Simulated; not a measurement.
# Sr2Mg2F8, PBE: a self-consistent calculation at fixed positions

Program: an electronic-structure code (development build), plane waves with its own PAW datasets. The cell matches entry 7218677 of the Crystallography Open Database, at 1.038 times its volume per atom.

## Input

Lengths are in Å, energies in eV and positions fractional. Keys for the starting density, mixing and convergence are left out.

```yaml
crystal:
  lattice:
    - [3.986896, 0.0, 0.0]
    - [1.993448, -7.335808, 0.0]
    - [0.0, 0.0, -5.709454]
  atoms:
    - { symbol: Sr, position: [0.34183, 0.31634, 0.95382] }
    - { symbol: Sr, position: [0.65817, 0.68366, 0.45382] }
    - { symbol: Mg, position: [0.9165, 0.167, 0.4052] }
    - { symbol: Mg, position: [0.0835, 0.833, 0.9052] }
    - { symbol: F, position: [0.8398, 0.3204, 0.687] }
    - { symbol: F, position: [0.1602, 0.6796, 0.187] }
    - { symbol: F, position: [0.0327, 0.9346, 0.5709] }
    - { symbol: F, position: [0.9673, 0.0654, 0.0709] }
    - { symbol: F, position: [0.7999, 0.4002, 0.2131] }
    - { symbol: F, position: [0.2001, 0.5998, 0.7131] }
    - { symbol: F, position: [0.4157, 0.1686, 0.387] }
    - { symbol: F, position: [0.5843, 0.8314, 0.887] }
kpoints:
  mp_grid: { grid: [5, 3, 3], shift: [0.5, 0.5, 0.5] }
magnetization:
  spin_polarized: false
scf:
  occupations: { method: fermi_dirac }
  lower_state_search: "off"
hamiltonian:
  pseudopotentials: { kind: paw }
  xc: pbe
basis:
  ecutwfc: 420
```

## Result

- Free energy: -17425.2087 eV per cell, -1452.1007 eV per atom (its zero depends on the PAW datasets)
- Energy extrapolated to zero smearing: -17425.2087 eV per cell
- Valence electrons: 96
- k-points at the start of the run: 16
- Spin: not polarised

Electrons near each atom are the smooth valence density's integral over a sphere (radii in Å: Sr 1.40, Mg 1.40, F 0.96). The spheres may overlap, only waves up to 11 Å⁻¹ are summed, and the values aren't ionic charges.

| Atom | Electrons |
|---|---|
| Sr 1 | 7.98 |
| Sr 2 | 7.98 |
| Mg 3 | 9.90 |
| Mg 4 | 9.90 |
| F 5 | 6.74 |
| F 6 | 6.74 |
| F 7 | 6.75 |
| F 8 | 6.75 |
| F 9 | 6.75 |
| F 10 | 6.75 |
| F 11 | 6.75 |
| F 12 | 6.75 |

Long-wave Fourier components of the smooth valence density, as its integral over the cell times exp(-iG·r), in electrons:

| h k l | d, Å | Re | Im |
|---|---|---|---|
| 0 1 0 | 7.336 | 4.57 | 0.00 |
| 0 1 1 | 4.506 | -10.6 | 6.67 |
| 0 1 -1 | 4.506 | 10.6 | 6.67 |
| 1 0 0 | 3.847 | 18.8 | 0.00 |
| 1 1 0 | 3.847 | 18.8 | 0.00 |
| 0 2 0 | 3.668 | -17.4 | 0.00 |
| 1 0 1 | 3.191 | 5.35 | -8.75 |
| 1 0 -1 | 3.191 | -5.35 | -8.75 |
| 1 1 1 | 3.191 | -5.35 | 8.75 |
| 1 1 -1 | 3.191 | 5.35 | 8.75 |
| 1 2 0 | 3.090 | -1.44 | 0.00 |
| 1 -1 0 | 3.090 | -1.44 | 0.00 |
| 0 2 1 | 3.086 | -16.5 | 16.0 |
| 0 2 -1 | 3.086 | 16.5 | 16.0 |

This state isn't known to be the ground state.
